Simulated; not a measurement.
# Ge3Pd3Mn3, PBE: a self-consistent calculation at fixed positions

Program: an electronic-structure code (development build), plane waves with its own PAW datasets. The cell matches entry 1535991 of the Crystallography Open Database, at 1.046 times its volume per atom.

## Input

Lengths are in Å, energies in eV and positions fractional. Keys for the starting density, mixing and convergence are left out.

```yaml
crystal:
  lattice:
    - [3.370221, 5.837392, 0.0]
    - [-3.370221, 5.837392, 0.0]
    - [0.0, 0.0, 3.631656]
  atoms:
    - { symbol: Ge, position: [0.3333, 0.3334, 0.0] }
    - { symbol: Ge, position: [0.6667, 0.6666, 0.0] }
    - { symbol: Ge, position: [0.0, 0.0, 0.5] }
    - { symbol: Pd, position: [0.2589, 0.7411, 0.0] }
    - { symbol: Pd, position: [0.7411, 1.0, 0.0] }
    - { symbol: Pd, position: [0.0, 0.2589, 0.0] }
    - { symbol: Mn, position: [0.5914, 0.4086, 0.5] }
    - { symbol: Mn, position: [0.4086, 0.0, 0.5] }
    - { symbol: Mn, position: [0.0, 0.5914, 0.5] }
kpoints:
  mp_grid: { grid: [3, 3, 5], shift: [0.0, 0.0, 0.0] }
magnetization:
  spin_polarized: false
scf:
  occupations: { method: fermi_dirac }
  lower_state_search: "off"
hamiltonian:
  pseudopotentials: { kind: paw }
  xc: pbe
basis:
  ecutwfc: 420
```

## Result

- Free energy: -45498.5020 eV per cell, -5055.3891 eV per atom (its zero depends on the PAW datasets)
- Energy extrapolated to zero smearing: -45498.1891 eV per cell
- Valence electrons: 141
- k-points at the start of the run: 12
- Spin: not polarised

Electrons near each atom are the smooth valence density's integral over a sphere (radii in Å: Ge 1.40, Pd 1.40, Mn 1.40). The spheres may overlap, only waves up to 11 Å⁻¹ are summed, and the values aren't ionic charges.

| Atom | Electrons |
|---|---|
| Ge 1 | 13.14 |
| Ge 2 | 13.14 |
| Ge 3 | 13.34 |
| Pd 4 | 17.45 |
| Pd 5 | 17.45 |
| Pd 6 | 17.45 |
| Mn 7 | 14.15 |
| Mn 8 | 14.15 |
| Mn 9 | 14.15 |

Long-wave Fourier components of the smooth valence density, as its integral over the cell times exp(-iG·r), in electrons:

| h k l | d, Å | Re | Im |
|---|---|---|---|
| 0 1 0 | 5.837 | 4.98 | 0.00 |
| 1 0 0 | 5.837 | 5.00 | 0.00 |
| 1 1 0 | 5.837 | 5.00 | 0.00 |
| 0 0 1 | 3.632 | 15.8 | 0.00 |
| 1 -1 0 | 3.370 | 2.67 | 4.53 |
| 1 2 0 | 3.370 | 2.67 | 4.53 |
| 2 1 0 | 3.370 | 2.67 | -4.53 |
| 0 1 1 | 3.084 | -1.88 | 0.00 |
| 0 1 -1 | 3.084 | -1.88 | 0.00 |
| 1 0 1 | 3.084 | -1.87 | 0.00 |
| 1 0 -1 | 3.084 | -1.87 | 0.00 |
| 1 1 1 | 3.084 | -1.87 | 0.00 |
| 1 1 -1 | 3.084 | -1.87 | 0.00 |
| 0 2 0 | 2.919 | 7.28 | 0.00 |

This state isn't known to be the ground state.
